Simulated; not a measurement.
# Sn3, a composed functional: a self-consistent calculation at fixed positions

Program: an electronic-structure code (development build), plane waves with its own PAW datasets. The cell is a crystal's, with a point defect. It was generated, and needn't be a real material.

## Input

Lengths are in Å, energies in eV and positions fractional. Keys for the starting density, mixing and convergence are left out.

```yaml
crystal:
  lattice:
    - [0.063073, 4.151199, 0.068304]
    - [4.157894, 0.063073, 0.041407]
    - [2.062739, 2.028379, -4.586328]
  atoms:
    - { symbol: Sn, position: [0.495887, 0.485683, 0.002067] }
    - { symbol: Sn, position: [0.752709, 0.259746, 0.498368] }
    - { symbol: Sn, position: [0.252014, 0.757686, 0.504101] }
kpoints:
  mp_grid: { grid: [5, 5, 4], shift: [0.0, 0.0, 0.5] }
magnetization:
  spin_polarized: false
scf:
  occupations: { method: gaussian, width: 0.038 }
  lower_state_search: "off"
hamiltonian:
  pseudopotentials: { kind: paw }
  xc: { exchange: rpbe, correlation: pbe }
basis:
  ecutwfc: 420
```

## Result

- Free energy: -18097.4097 eV per cell, -6032.4699 eV per atom (its zero depends on the PAW datasets)
- Energy extrapolated to zero smearing: -18097.4093 eV per cell
- Valence electrons: 42
- k-points at the start of the run: 50
- Spin: not polarised

Electrons near each atom are the smooth valence density's integral over a sphere (radii in Å: Sn 1.40). The spheres may overlap, only waves up to 11 Å⁻¹ are summed, and the values aren't ionic charges.

| Atom | Electrons |
|---|---|
| Sn 1 | 12.21 |
| Sn 2 | 12.33 |
| Sn 3 | 12.33 |

Long-wave Fourier components of the smooth valence density, as its integral over the cell times exp(-iG·r), in electrons:

| h k l | d, Å | Re | Im |
|---|---|---|---|
| 0 0 1 | 4.639 | -10.8 | 0.03 |
| 1 0 0 | 3.834 | -9.69 | -0.25 |
| 0 1 0 | 3.821 | -9.81 | -0.86 |
| 0 1 1 | 3.765 | -9.83 | -0.72 |
| 1 0 1 | 3.741 | -9.29 | -0.13 |
| 1 1 1 | 2.981 | -8.09 | 2.08 |
| 1 -1 0 | 2.893 | -7.88 | -1.13 |
| 1 1 0 | 2.552 | 20.8 | -0.16 |
| 1 0 -1 | 2.519 | -7.09 | -0.26 |
| 0 1 -1 | 2.504 | -6.40 | -0.70 |
| 1 1 2 | 2.466 | 20.1 | -0.54 |
| 1 -1 -1 | 2.465 | 20.1 | 0.29 |
| 0 1 2 | 2.458 | -6.23 | -0.44 |
| 1 -1 1 | 2.444 | 19.9 | -0.09 |

This state isn't known to be the ground state.
